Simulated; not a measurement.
# Ti2Se2, a composed functional +U: a self-consistent calculation at fixed positions

Program: an electronic-structure code (development build), plane waves with its own PAW datasets. The cell is a known structure type with other elements put in, at an estimated volume. It was generated, and needn't be a real material.

## Input

Lengths are in Å, energies in eV and positions fractional. Keys for the starting density, mixing and convergence are left out.

```yaml
crystal:
  lattice:
    - [3.71782709, 0.0, 0.0]
    - [-1.85891404, 3.21973568, 0.0]
    - [0.0, 0.0, 5.83203378]
  atoms:
    - { symbol: Ti, position: [0.0, 0.0, 0.0] }
    - { symbol: Ti, position: [0.0, 0.0, 0.5] }
    - { symbol: Se, position: [0.33333, 0.66667, 0.275] }
    - { symbol: Se, position: [0.66666, 0.33333, 0.775] }
kpoints:
  mp_grid: { grid: [6, 6, 3], shift: [0.0, 0.0, 0.5] }
magnetization:
  spin_polarized: false
scf:
  occupations: { method: methfessel_paxton, width: 0.1296 }
  lower_state_search: "off"
hamiltonian:
  pseudopotentials: { kind: paw }
  xc: { exchange: r2scan, correlation: pbe }
  hubbard:
    projectors: all-electron-ortho-atomic
    sites: [{ species: Ti, l: d, u_eff: 1.35 }]
basis:
  ecutwfc: 500
```

## Result

- Free energy: -15965.5019 eV per cell, -3991.3755 eV per atom (its zero depends on the PAW datasets)
- Energy extrapolated to zero smearing: -15965.5004 eV per cell
- Valence electrons: 56
- k-points at the start of the run: 14
- Spin: not polarised

Electrons near each atom are the smooth valence density's integral over a sphere (radii in Å: Ti 1.40, Se 1.40). The spheres may overlap, only waves up to 11 Å⁻¹ are summed, and the values aren't ionic charges.

| Atom | Electrons |
|---|---|
| Ti 1 | 11.02 |
| Ti 2 | 11.02 |
| Se 3 | 15.46 |
| Se 4 | 15.46 |

Eigenvalues of the Hubbard occupation matrices (for one spin):

- Ti 1 3d: 0.23 0.23 0.31 0.31 0.41
- Ti 2 3d: 0.23 0.23 0.31 0.31 0.41

Long-wave Fourier components of the smooth valence density, as its integral over the cell times exp(-iG·r), in electrons:

| h k l | d, Å | Re | Im |
|---|---|---|---|
| 1 0 0 | 3.220 | 4.03 | 0.00 |
| 0 1 0 | 3.220 | 4.03 | 0.00 |
| 1 -1 0 | 3.220 | 4.03 | 0.00 |
| 0 0 2 | 2.916 | -6.35 | 6.74 |
| 0 1 1 | 2.819 | 17.9 | -2.84 |
| 0 1 -1 | 2.819 | -17.9 | -2.84 |
| 1 0 1 | 2.819 | -17.9 | 2.84 |
| 1 0 -1 | 2.819 | 17.9 | 2.84 |
| 1 -1 1 | 2.819 | 17.9 | -2.84 |
| 1 -1 -1 | 2.819 | -17.9 | -2.84 |
| 0 1 2 | 2.161 | 18.5 | -2.58 |
| 0 1 -2 | 2.161 | 18.5 | 2.58 |
| 1 0 2 | 2.161 | 18.5 | -2.58 |
| 1 0 -2 | 2.161 | 18.5 | 2.58 |

This state isn't known to be the ground state.
